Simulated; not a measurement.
# Cu2H8Cs4, r2SCAN: a self-consistent calculation at fixed positions

Program: an electronic-structure code (development build), plane waves with its own PAW datasets. The cell is a known structure type with other elements put in, then strained and with its atoms displaced. It was generated, and needn't be a real material.

## Input

Lengths are in Å, energies in eV and positions fractional. Keys for the starting density, mixing and convergence are left out.

```yaml
crystal:
  lattice:
    - [5.945312, 0.004217, -0.001206]
    - [0.004217, 5.95286, -0.019051]
    - [-0.001759, -0.027775, 8.696927]
  atoms:
    - { symbol: Cu, position: [0.003376, 0.985453, 0.998714] }
    - { symbol: Cu, position: [0.491184, 0.520476, 0.487495] }
    - { symbol: H, position: [0.219868, 0.200191, 0.994104] }
    - { symbol: H, position: [0.276696, 0.699528, 0.48904] }
    - { symbol: H, position: [0.802586, 0.79105, 0.001542] }
    - { symbol: H, position: [0.705293, 0.294919, 0.507542] }
    - { symbol: H, position: [0.987944, 0.992891, 0.206759] }
    - { symbol: H, position: [0.509007, 0.497552, 0.699452] }
    - { symbol: H, position: [0.512045, 0.501931, 0.285349] }
    - { symbol: H, position: [0.010177, 0.974367, 0.801876] }
    - { symbol: Cs, position: [0.004283, 0.502213, 0.237095] }
    - { symbol: Cs, position: [0.984758, 0.505106, 0.755849] }
    - { symbol: Cs, position: [0.453518, 0.9852, 0.25553] }
    - { symbol: Cs, position: [0.493154, 0.013447, 0.736549] }
kpoints:
  mp_grid: { grid: [3, 3, 2], shift: [0.5, 0.5, 0.0] }
magnetization:
  spin_polarized: false
scf:
  occupations: { method: fermi_dirac }
  lower_state_search: "off"
hamiltonian:
  pseudopotentials: { kind: paw }
  xc: r2scan
basis:
  ecutwfc: 500
```

## Result

- Free energy: -36133.6125 eV per cell, -2580.9723 eV per atom (its zero depends on the PAW datasets)
- Energy extrapolated to zero smearing: -36133.5008 eV per cell
- Valence electrons: 82
- k-points at the start of the run: 10
- Spin: not polarised

Electrons near each atom are the smooth valence density's integral over a sphere (radii in Å: Cu 1.40, H 0.66, Cs 1.40). The spheres may overlap, only waves up to 11 Å⁻¹ are summed, and the values aren't ionic charges.

| Atom | Electrons |
|---|---|
| Cu 1 | 18.59 |
| Cu 2 | 18.53 |
| H 3 | 0.62 |
| H 4 | 0.65 |
| H 5 | 0.64 |
| H 6 | 0.61 |
| H 7 | 0.62 |
| H 8 | 0.62 |
| H 9 | 0.63 |
| H 10 | 0.64 |
| Cs 11 | 6.71 |
| Cs 12 | 6.71 |
| Cs 13 | 6.70 |
| Cs 14 | 6.71 |

Long-wave Fourier components of the smooth valence density, as its integral over the cell times exp(-iG·r), in electrons:

| h k l | d, Å | Re | Im |
|---|---|---|---|
| 0 0 1 | 8.697 | 0.09 | -1.34 |
| 0 1 0 | 5.953 | -0.06 | 4.41 |
| 1 0 0 | 5.945 | 0.32 | -2.97 |
| 0 1 -1 | 4.927 | 33.5 | -1.94 |
| 1 0 -1 | 4.909 | 39.3 | -0.65 |
| 1 0 1 | 4.907 | 35.2 | 1.83 |
| 0 1 1 | 4.898 | 35.7 | 0.93 |
| 0 0 2 | 4.348 | 12.9 | 1.92 |
| 1 1 0 | 4.210 | 17.4 | -1.52 |
| 1 -1 0 | 4.204 | 16.8 | -1.52 |
| 1 1 -1 | 3.796 | -2.01 | 3.83 |
| 1 -1 1 | 3.791 | 4.65 | -5.92 |
| 1 1 1 | 3.782 | -4.90 | 0.82 |
| 1 -1 -1 | 3.778 | 3.02 | -3.67 |

This state isn't known to be the ground state.
